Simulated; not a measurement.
# Cd4Sb6Cl2, a composed functional: a self-consistent calculation at fixed positions

Program: an electronic-structure code (development build), plane waves with its own PAW datasets. The cell is a known structure type with other elements put in, then strained and with its atoms displaced. It was generated, and needn't be a real material.

## Input

Lengths are in Å, energies in eV and positions fractional. Keys for the starting density, mixing and convergence are left out.

```yaml
crystal:
  lattice:
    - [4.348064, 4.895655, 0.029593]
    - [4.428324, -4.966847, -0.079993]
    - [1.60582, -0.103157, -8.146036]
  atoms:
    - { symbol: Cd, position: [0.13692, 0.841772, 0.004801] }
    - { symbol: Cd, position: [0.857836, 0.133262, 0.505204] }
    - { symbol: Cd, position: [0.639695, 0.369207, 0.920628] }
    - { symbol: Cd, position: [0.34921, 0.636375, 0.41847] }
    - { symbol: Sb, position: [0.152119, 0.079491, 0.681201] }
    - { symbol: Sb, position: [0.07133, 0.171884, 0.17533] }
    - { symbol: Sb, position: [0.039735, 0.427937, 0.974264] }
    - { symbol: Sb, position: [0.455088, 0.03632, 0.455457] }
    - { symbol: Sb, position: [0.398522, 0.303074, 0.252918] }
    - { symbol: Sb, position: [0.328501, 0.411954, 0.752337] }
    - { symbol: Cl, position: [0.590507, 0.921834, 0.012343] }
    - { symbol: Cl, position: [0.904351, 0.617297, 0.497558] }
kpoints:
  mp_grid: { grid: [3, 3, 3], shift: [0.5, 0.5, 0.5] }
magnetization:
  spin_polarized: false
scf:
  occupations: { method: fermi_dirac }
  lower_state_search: "off"
hamiltonian:
  pseudopotentials: { kind: paw }
  xc:
    exchange: { pbe: { weight: 1.0, kappa: 1.225, mu: 0.1973 } }
    correlation: lda
basis:
  ecutwfc: 420
```

## Result

- Free energy: -74538.8519 eV per cell, -6211.5710 eV per atom (its zero depends on the PAW datasets)
- Energy extrapolated to zero smearing: -74538.8515 eV per cell
- Valence electrons: 184
- k-points at the start of the run: 14
- Spin: not polarised

Electrons near each atom are the smooth valence density's integral over a sphere (radii in Å: Cd 1.40, Sb 1.40, Cl 1.28). The spheres may overlap, only waves up to 11 Å⁻¹ are summed, and the values aren't ionic charges.

| Atom | Electrons |
|---|---|
| Cd 1 | 18.68 |
| Cd 2 | 18.80 |
| Cd 3 | 18.78 |
| Cd 4 | 18.70 |
| Sb 5 | 13.42 |
| Sb 6 | 13.76 |
| Sb 7 | 13.71 |
| Sb 8 | 13.53 |
| Sb 9 | 13.65 |
| Sb 10 | 13.48 |
| Cl 11 | 6.20 |
| Cl 12 | 6.19 |

Long-wave Fourier components of the smooth valence density, as its integral over the cell times exp(-iG·r), in electrons:

| h k l | d, Å | Re | Im |
|---|---|---|---|
| 0 0 1 | 8.135 | 0.87 | -2.15 |
| 0 1 0 | 6.519 | 1.89 | -36.6 |
| 1 0 0 | 6.444 | 3.65 | -36.1 |
| 0 1 1 | 5.555 | -13.8 | -8.72 |
| 1 0 1 | 5.419 | 9.03 | 5.12 |
| 1 -1 0 | 4.930 | 3.68 | 2.48 |
| 1 0 -1 | 4.750 | 20.8 | -6.26 |
| 0 1 -1 | 4.721 | -21.1 | 5.68 |
| 1 1 0 | 4.300 | 29.6 | 1.43 |
| 1 -1 -1 | 4.258 | -11.4 | -35.9 |
| 1 -1 1 | 4.175 | 9.34 | -28.1 |
| 1 1 1 | 4.159 | 0.69 | 1.89 |
| 0 0 2 | 4.068 | 42.3 | 17.0 |
| 0 1 2 | 3.740 | 3.19 | -3.68 |

This state isn't known to be the ground state.
